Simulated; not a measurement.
# Yb2Cl2O4H4RbPd5, PBE: a self-consistent calculation at fixed positions

Program: an electronic-structure code (development build), plane waves with its own PAW datasets. The cell is a stack of two films. It was generated, and needn't be a real material.

## Input

Lengths are in Å, energies in eV and positions fractional. Keys for the starting density, mixing and convergence are left out.

```yaml
crystal:
  lattice:
    - [3.872857, 0.017692, 0.043427]
    - [-0.026613, -5.688665, -0.087936]
    - [0.130611, 0.175822, 11.88993]
  atoms:
    - { symbol: Yb, position: [0.448908, 0.00424, 0.474736] }
    - { symbol: Yb, position: [0.97568, 0.488231, 0.369495] }
    - { symbol: Cl, position: [0.978554, 0.143575, 0.119833] }
    - { symbol: Cl, position: [0.460231, 0.633784, 0.201228] }
    - { symbol: O, position: [0.976163, 0.882678, 0.368808] }
    - { symbol: O, position: [0.466892, 0.62589, 0.471465] }
    - { symbol: H, position: [0.982424, 0.92237, 0.301332] }
    - { symbol: H, position: [0.48037, 0.831366, 0.025178] }
    - { symbol: O, position: [0.979391, 0.251748, 0.505087] }
    - { symbol: O, position: [0.482482, 0.248802, 0.338096] }
    - { symbol: H, position: [0.961178, 0.594141, 0.06291] }
    - { symbol: H, position: [0.501509, 0.181283, 0.267773] }
    - { symbol: Rb, position: [0.116822, 0.146129, 0.908097] }
    - { symbol: Pd, position: [0.117515, 0.134465, 0.643883] }
    - { symbol: Pd, position: [0.104565, 0.647664, 0.771284] }
    - { symbol: Pd, position: [0.626009, 0.394022, 0.708707] }
    - { symbol: Pd, position: [0.588725, 0.891796, 0.701724] }
    - { symbol: Pd, position: [0.612454, 0.637636, 0.905214] }
kpoints:
  mp_grid: { grid: [5, 3, 2], shift: [0.5, 0.0, 0.5] }
magnetization:
  spin_polarized: false
scf:
  occupations: { method: fermi_dirac }
  lower_state_search: "off"
hamiltonian:
  pseudopotentials: { kind: paw }
  xc: pbe
basis:
  ecutwfc: 420
```

## Result

- Free energy: -70213.6008 eV per cell, -3900.7556 eV per atom (its zero depends on the PAW datasets)
- Energy extrapolated to zero smearing: -70213.2501 eV per cell
- Valence electrons: 189
- k-points at the start of the run: 15
- Spin: not polarised

Electrons near each atom are the smooth valence density's integral over a sphere (radii in Å: Yb 1.40, Cl 1.28, O 0.95, H 0.66, Rb 1.40, Pd 1.40). The spheres may overlap, only waves up to 11 Å⁻¹ are summed, and the values aren't ionic charges.

| Atom | Electrons |
|---|---|
| Yb 1 | 22.31 |
| Yb 2 | 22.06 |
| Cl 3 | 6.20 |
| Cl 4 | 6.14 |
| O 5 | 6.01 |
| O 6 | 5.55 |
| H 7 | 1.46 |
| H 8 | 0.51 |
| O 9 | 5.70 |
| O 10 | 5.95 |
| H 11 | 0.40 |
| H 12 | 1.21 |
| Rb 13 | 7.60 |
| Pd 14 | 17.83 |
| Pd 15 | 17.55 |
| Pd 16 | 17.42 |
| Pd 17 | 17.51 |
| Pd 18 | 17.27 |

Long-wave Fourier components of the smooth valence density, as its integral over the cell times exp(-iG·r), in electrons:

| h k l | d, Å | Re | Im |
|---|---|---|---|
| 0 0 1 | 11.884 | -45.9 | 34.6 |
| 0 0 2 | 5.942 | -15.1 | 23.6 |
| 0 1 0 | 5.687 | -4.36 | 2.63 |
| 0 1 -1 | 5.191 | -8.75 | 11.2 |
| 0 1 1 | 5.071 | -25.2 | 21.0 |
| 0 1 -2 | 4.171 | 40.9 | 20.3 |
| 0 1 2 | 4.048 | 3.63 | -35.8 |
| 0 0 3 | 3.961 | 16.2 | -33.6 |
| 1 0 0 | 3.872 | -5.97 | 0.99 |
| 1 0 1 | 3.706 | -1.48 | -4.77 |
| 1 0 -1 | 3.658 | 4.98 | 21.3 |
| 0 1 -3 | 3.297 | -15.2 | -19.6 |
| 1 0 2 | 3.277 | -12.2 | 0.40 |
| 1 -1 0 | 3.214 | -9.12 | 0.39 |

This state isn't known to be the ground state.
